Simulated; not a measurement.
# LuKS2, a composed functional: a self-consistent calculation at fixed positions

Program: an electronic-structure code (development build), plane waves with its own PAW datasets. The cell is strained, with displaced atoms. It was generated, and needn't be a real material.

## Input

Lengths are in Å, energies in eV and positions fractional. Keys for the starting density, mixing and convergence are left out.

```yaml
crystal:
  lattice:
    - [3.880173, 0.000684, -0.004054]
    - [-1.939495, 3.370638, 0.00324]
    - [-1.947373, 1.125905, 7.177161]
  atoms:
    - { symbol: Lu, position: [0.55502, 0.55149, 0.521566] }
    - { symbol: K, position: [0.031812, 0.989869, 0.000847] }
    - { symbol: S, position: [0.18096, 0.755968, 0.689932] }
    - { symbol: S, position: [0.776149, 0.270545, 0.325129] }
kpoints:
  mp_grid: { grid: [5, 5, 3], shift: [0.0, 0.0, 0.0] }
magnetization:
  spin_polarized: false
scf:
  occupations: { method: gaussian, width: 0.1041 }
  lower_state_search: "off"
hamiltonian:
  pseudopotentials: { kind: paw }
  xc: { exchange: r2scan, correlation: pbesol }
basis:
  ecutwfc: 500
```

## Result

- Free energy: -18126.4897 eV per cell, -4531.6224 eV per atom (its zero depends on the PAW datasets)
- Energy extrapolated to zero smearing: -18126.4897 eV per cell
- Valence electrons: 46
- k-points at the start of the run: 38
- Spin: not polarised

Electrons near each atom are the smooth valence density's integral over a sphere (radii in Å: Lu 1.40, K 1.40, S 1.32). The spheres may overlap, only waves up to 11 Å⁻¹ are summed, and the values aren't ionic charges.

| Atom | Electrons |
|---|---|
| Lu 1 | 23.11 |
| K 2 | 7.87 |
| S 3 | 5.67 |
| S 4 | 5.52 |

Long-wave Fourier components of the smooth valence density, as its integral over the cell times exp(-iG·r), in electrons:

| h k l | d, Å | Re | Im |
|---|---|---|---|
| 0 0 1 | 7.175 | -19.3 | 3.22 |
| 0 0 2 | 3.587 | 19.2 | -4.66 |
| 0 1 0 | 3.330 | -12.0 | 6.18 |
| 1 -1 -1 | 3.323 | -11.6 | -3.15 |
| 1 0 0 | 3.322 | -9.74 | 5.32 |
| 0 1 1 | 3.217 | 16.0 | -6.92 |
| 1 0 -1 | 3.212 | 16.8 | -5.92 |
| 1 -1 0 | 3.208 | 17.2 | -3.10 |
| 0 1 -1 | 2.856 | 25.9 | -2.95 |
| 1 -1 -2 | 2.854 | 24.8 | 4.19 |
| 1 0 1 | 2.850 | 23.2 | -8.33 |
| 0 1 2 | 2.655 | -5.47 | 8.60 |
| 1 0 -2 | 2.652 | -9.37 | 0.91 |
| 1 -1 1 | 2.647 | -8.79 | 1.77 |

This state isn't known to be the ground state.
